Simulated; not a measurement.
# LiZnGe, a composed functional: a self-consistent calculation at fixed positions

Program: an electronic-structure code (development build), plane waves with its own PAW datasets. The cell is disordered. It was generated, and needn't be a real material.

## Input

Lengths are in Å, energies in eV and positions fractional. Keys for the starting density, mixing and convergence are left out.

```yaml
crystal:
  lattice:
    - [3.412381, -0.437743, 0.429426]
    - [0.473062, 3.817225, -0.212389]
    - [0.663867, -0.485415, 4.106264]
  atoms:
    - { symbol: Li, position: [0.486648, 0.547772, 0.354423] }
    - { symbol: Zn, position: [0.245802, 0.907208, 0.97039] }
    - { symbol: Ge, position: [0.84557, 0.291978, 0.728949] }
kpoints:
  mp_grid: { grid: [5, 5, 5], shift: [0.0, 0.0, 0.0] }
magnetization:
  spin_polarized: false
scf:
  occupations: { method: fermi_dirac }
  lower_state_search: "off"
hamiltonian:
  pseudopotentials: { kind: paw }
  xc: { exchange: rpbe, correlation: lyp }
basis:
  ecutwfc: 420
```

## Result

- Free energy: -7830.6524 eV per cell, -2610.2175 eV per atom (its zero depends on the PAW datasets)
- Energy extrapolated to zero smearing: -7830.6289 eV per cell
- Valence electrons: 29
- k-points at the start of the run: 63
- Spin: not polarised

Electrons near each atom are the smooth valence density's integral over a sphere (radii in Å: Li 1.40, Zn 1.40, Ge 1.40). The spheres may overlap, only waves up to 11 Å⁻¹ are summed, and the values aren't ionic charges.

| Atom | Electrons |
|---|---|
| Li 1 | 2.83 |
| Zn 2 | 11.19 |
| Ge 3 | 12.83 |

Long-wave Fourier components of the smooth valence density, as the integral over the cell of the density times exp(-iG·r), in electrons:

| h k l | d, Å | Re | Im |
|---|---|---|---|
| 0 0 1 | 3.958 | 6.67 | 11.1 |
| 0 1 0 | 3.807 | 3.01 | -4.74 |
| 1 0 0 | 3.314 | 4.07 | -0.61 |
| 1 0 1 | 3.014 | -5.89 | -2.33 |
| 0 1 -1 | 2.981 | -0.44 | 5.24 |
| 0 1 1 | 2.555 | 15.5 | 5.17 |
| 1 1 0 | 2.543 | 11.7 | -13.2 |
| 1 -1 1 | 2.467 | -4.86 | -16.8 |
| 1 -1 0 | 2.458 | -10.4 | -2.88 |
| 1 1 1 | 2.271 | 9.19 | 0.05 |
| 1 0 -1 | 2.238 | 5.77 | -13.3 |
| 1 1 -1 | 2.029 | -4.14 | -8.47 |
| 0 0 2 | 1.979 | -1.38 | 1.88 |
| 1 0 2 | 1.973 | 0.59 | -14.0 |

This state isn't known to be the ground state.
